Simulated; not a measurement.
# Mo4Se8Ga, r2SCAN: a self-consistent calculation at fixed positions

Program: an electronic-structure code (development build), plane waves with its own PAW datasets. The cell is strained, with displaced atoms. It was generated, and needn't be a real material.

## Input

Lengths are in Å, energies in eV and positions fractional. Keys for the starting density, mixing and convergence are left out.

```yaml
crystal:
  lattice:
    - [3.824468, 2.102515, 5.971423]
    - [-3.775202, 2.120997, 5.934195]
    - [0.040639, -4.258385, 5.965315]
  atoms:
    - { symbol: Mo, position: [0.416474, 0.438731, 0.399196] }
    - { symbol: Mo, position: [0.416309, 0.783913, 0.394709] }
    - { symbol: Mo, position: [0.416244, 0.414653, 0.78985] }
    - { symbol: Mo, position: [0.809407, 0.405839, 0.355533] }
    - { symbol: Se, position: [0.629623, 0.643283, 0.645239] }
    - { symbol: Se, position: [0.652322, 0.085902, 0.636239] }
    - { symbol: Se, position: [0.625596, 0.626674, 0.123256] }
    - { symbol: Se, position: [0.091745, 0.61911, 0.64799] }
    - { symbol: Se, position: [0.149467, 0.135528, 0.123454] }
    - { symbol: Se, position: [0.142228, 0.602423, 0.140685] }
    - { symbol: Se, position: [0.168103, 0.154762, 0.563543] }
    - { symbol: Se, position: [0.617026, 0.134069, 0.123454] }
    - { symbol: Ga, position: [0.014592, 0.984921, 0.991308] }
kpoints:
  mp_grid: { grid: [3, 3, 3], shift: [0.0, 0.0, 0.0] }
magnetization:
  spin_polarized: false
scf:
  occupations: { method: fermi_dirac }
  lower_state_search: "off"
hamiltonian:
  pseudopotentials: { kind: paw }
  xc: r2scan
basis:
  ecutwfc: 500
```

## Result

- Free energy: -67490.8432 eV per cell, -5191.6033 eV per atom (its zero depends on the PAW datasets)
- Energy extrapolated to zero smearing: -67490.7684 eV per cell
- Valence electrons: 197
- k-points at the start of the run: 14
- Spin: not polarised

Electrons near each atom are the smooth valence density's integral over a sphere (radii in Å: Mo 1.40, Se 1.40, Ga 1.40). The spheres may overlap, only waves up to 11 Å⁻¹ are summed, and the values aren't ionic charges.

| Atom | Electrons |
|---|---|
| Mo 1 | 13.10 |
| Mo 2 | 12.80 |
| Mo 3 | 12.59 |
| Mo 4 | 12.75 |
| Se 5 | 15.16 |
| Se 6 | 15.02 |
| Se 7 | 16.01 |
| Se 8 | 15.15 |
| Se 9 | 15.05 |
| Se 10 | 15.07 |
| Se 11 | 14.97 |
| Se 12 | 15.01 |
| Ga 13 | 12.05 |

Long-wave Fourier components of the smooth valence density, as the integral over the cell of the density times exp(-iG·r), in electrons:

| h k l | d, Å | Re | Im |
|---|---|---|---|
| 1 0 0 | 6.132 | -17.3 | -8.98 |
| 0 1 0 | 6.121 | -18.5 | -5.36 |
| 0 0 1 | 6.008 | -11.9 | -13.4 |
| 1 1 1 | 5.957 | -14.9 | 5.57 |
| 1 0 1 | 5.304 | 15.2 | 0.74 |
| 0 1 1 | 5.247 | 14.0 | 1.54 |
| 1 1 0 | 5.177 | 13.4 | -1.52 |
| 1 -1 0 | 3.800 | 16.1 | 4.65 |
| 0 1 -1 | 3.715 | 16.8 | -3.42 |
| 1 0 -1 | 3.699 | 15.8 | 0.99 |
| 2 1 1 | 3.695 | 18.0 | -6.04 |
| 1 2 1 | 3.671 | 19.3 | 4.78 |
| 1 1 2 | 3.664 | 15.9 | 8.62 |
| 1 -1 1 | 3.223 | 9.55 | 3.46 |

This state isn't known to be the ground state.
